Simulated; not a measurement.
# Si2Os2Y, r2SCAN: a self-consistent calculation at fixed positions

Program: an electronic-structure code (development build), plane waves with its own PAW datasets. The cell is a slab in vacuum. It was generated, and needn't be a real material.

## Input

Lengths are in Å, energies in eV and positions fractional. Keys for the starting density, mixing and convergence are left out.

```yaml
crystal:
  lattice:
    - [3.945882, 0.0, 0.0]
    - [1.953793, 5.514842, 0.0]
    - [0.0, 0.0, 10.845331]
  atoms:
    - { symbol: Si, position: [0.60427, 0.787205, 0.031428] }
    - { symbol: Si, position: [0.262836, 0.486283, 0.282215] }
    - { symbol: Os, position: [0.205589, 0.57999, 0.075824] }
    - { symbol: Os, position: [0.633988, 0.684451, 0.240587] }
    - { symbol: "Y", position: [0.944006, 0.144495, 0.162699] }
kpoints:
  mp_grid: { grid: [5, 3, 1], shift: [0.5, 0.5, 0.0] }
magnetization:
  spin_polarized: false
scf:
  occupations: { method: fermi_dirac }
  lower_state_search: "off"
hamiltonian:
  pseudopotentials: { kind: paw }
  xc: r2scan
basis:
  ecutwfc: 500
```

## Result

- Free energy: -27929.8221 eV per cell, -5585.9644 eV per atom (its zero depends on the PAW datasets)
- Energy extrapolated to zero smearing: -27929.7484 eV per cell
- Valence electrons: 51
- k-points at the start of the run: 8
- Spin: not polarised

Electrons near each atom are the smooth valence density's integral over a sphere (radii in Å: Si 1.40, Os 1.40, Y 1.40). The spheres may overlap, only waves up to 11 Å⁻¹ are summed, and the values aren't ionic charges.

| Atom | Electrons |
|---|---|
| Si 1 | 3.81 |
| Si 2 | 4.01 |
| Os 3 | 15.10 |
| Os 4 | 15.13 |
| Y 5 | 8.73 |

Long-wave Fourier components of the smooth valence density, as its integral over the cell times exp(-iG·r), in electrons:

| h k l | d, Å | Re | Im |
|---|---|---|---|
| 0 0 1 | 10.845 | 22.6 | -35.2 |
| 0 1 0 | 5.515 | -14.1 | 14.6 |
| 0 0 2 | 5.423 | -9.35 | -19.9 |
| 0 1 1 | 4.916 | 2.86 | 14.0 |
| 0 1 -1 | 4.916 | -16.3 | -3.14 |
| 0 1 2 | 3.867 | 0.99 | 1.23 |
| 0 1 -2 | 3.867 | -2.72 | -6.97 |
| 1 0 0 | 3.719 | 0.16 | -0.88 |
| 1 1 0 | 3.711 | 1.97 | -2.04 |
| 0 0 3 | 3.615 | -4.74 | -0.14 |
| 1 0 1 | 3.518 | 7.50 | -4.96 |
| 1 0 -1 | 3.518 | 0.35 | -7.40 |
| 1 1 1 | 3.511 | -2.95 | 4.74 |
| 1 1 -1 | 3.511 | 9.52 | 6.43 |

This state isn't known to be the ground state.
